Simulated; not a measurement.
# Sb2NbOs2, a composed functional: a self-consistent calculation at fixed positions

Program: an electronic-structure code (development build), plane waves with its own PAW datasets. The cell is a known structure type with other elements put in, then strained and with its atoms displaced. It was generated, and needn't be a real material.

## Input

Lengths are in Å, energies in eV and positions fractional. Keys for the starting density, mixing and convergence are left out.

```yaml
crystal:
  lattice:
    - [0.04097, 4.285401, 0.048465]
    - [4.382, 0.04097, 0.055613]
    - [2.146603, 2.106643, -5.098353]
  atoms:
    - { symbol: Sb, position: [0.370073, 0.396097, 0.24869] }
    - { symbol: Sb, position: [0.632274, 0.599162, 0.760516] }
    - { symbol: Nb, position: [0.002495, 0.00438, 0.005654] }
    - { symbol: Os, position: [0.703981, 0.229904, 0.538277] }
    - { symbol: Os, position: [0.257543, 0.75326, 0.485029] }
kpoints:
  mp_grid: { grid: [5, 5, 4], shift: [0.0, 0.0, 0.0] }
magnetization:
  spin_polarized: false
scf:
  occupations: { method: fermi_dirac }
  lower_state_search: "off"
hamiltonian:
  pseudopotentials: { kind: paw }
  xc: { exchange: { slater: 0.38, pbe: 0.62 }, correlation: lda }
basis:
  ecutwfc: 420
```

## Result

- Free energy: -40137.8113 eV per cell, -8027.5623 eV per atom (its zero depends on the PAW datasets)
- Energy extrapolated to zero smearing: -40137.7308 eV per cell
- Valence electrons: 75
- k-points at the start of the run: 51
- Spin: not polarised

Electrons near each atom are the smooth valence density's integral over a sphere (radii in Å: Sb 1.40, Nb 1.40, Os 1.40). The spheres may overlap, only waves up to 11 Å⁻¹ are summed, and the values aren't ionic charges.

| Atom | Electrons |
|---|---|
| Sb 1 | 13.73 |
| Sb 2 | 13.79 |
| Nb 3 | 10.98 |
| Os 4 | 15.14 |
| Os 5 | 15.13 |

Long-wave Fourier components of the smooth valence density, as its integral over the cell times exp(-iG·r), in electrons:

| h k l | d, Å | Re | Im |
|---|---|---|---|
| 0 0 1 | 5.148 | -14.8 | 1.51 |
| 0 1 0 | 4.067 | -6.99 | -0.42 |
| 0 1 1 | 3.995 | -2.59 | -0.41 |
| 1 0 0 | 3.986 | -9.86 | -0.51 |
| 1 0 1 | 3.925 | -7.62 | 0.14 |
| 1 1 1 | 3.091 | 6.30 | -2.87 |
| 1 -1 0 | 3.035 | 5.98 | -1.59 |
| 0 1 -1 | 2.735 | 11.4 | -0.05 |
| 1 0 -1 | 2.708 | 22.8 | 1.41 |
| 1 1 0 | 2.690 | 23.2 | 2.49 |
| 0 1 2 | 2.670 | 13.8 | -0.70 |
| 1 0 2 | 2.650 | 18.3 | -1.21 |
| 1 -1 1 | 2.616 | 24.8 | -0.38 |
| 1 -1 -1 | 2.612 | 18.2 | 2.38 |

This state isn't known to be the ground state.
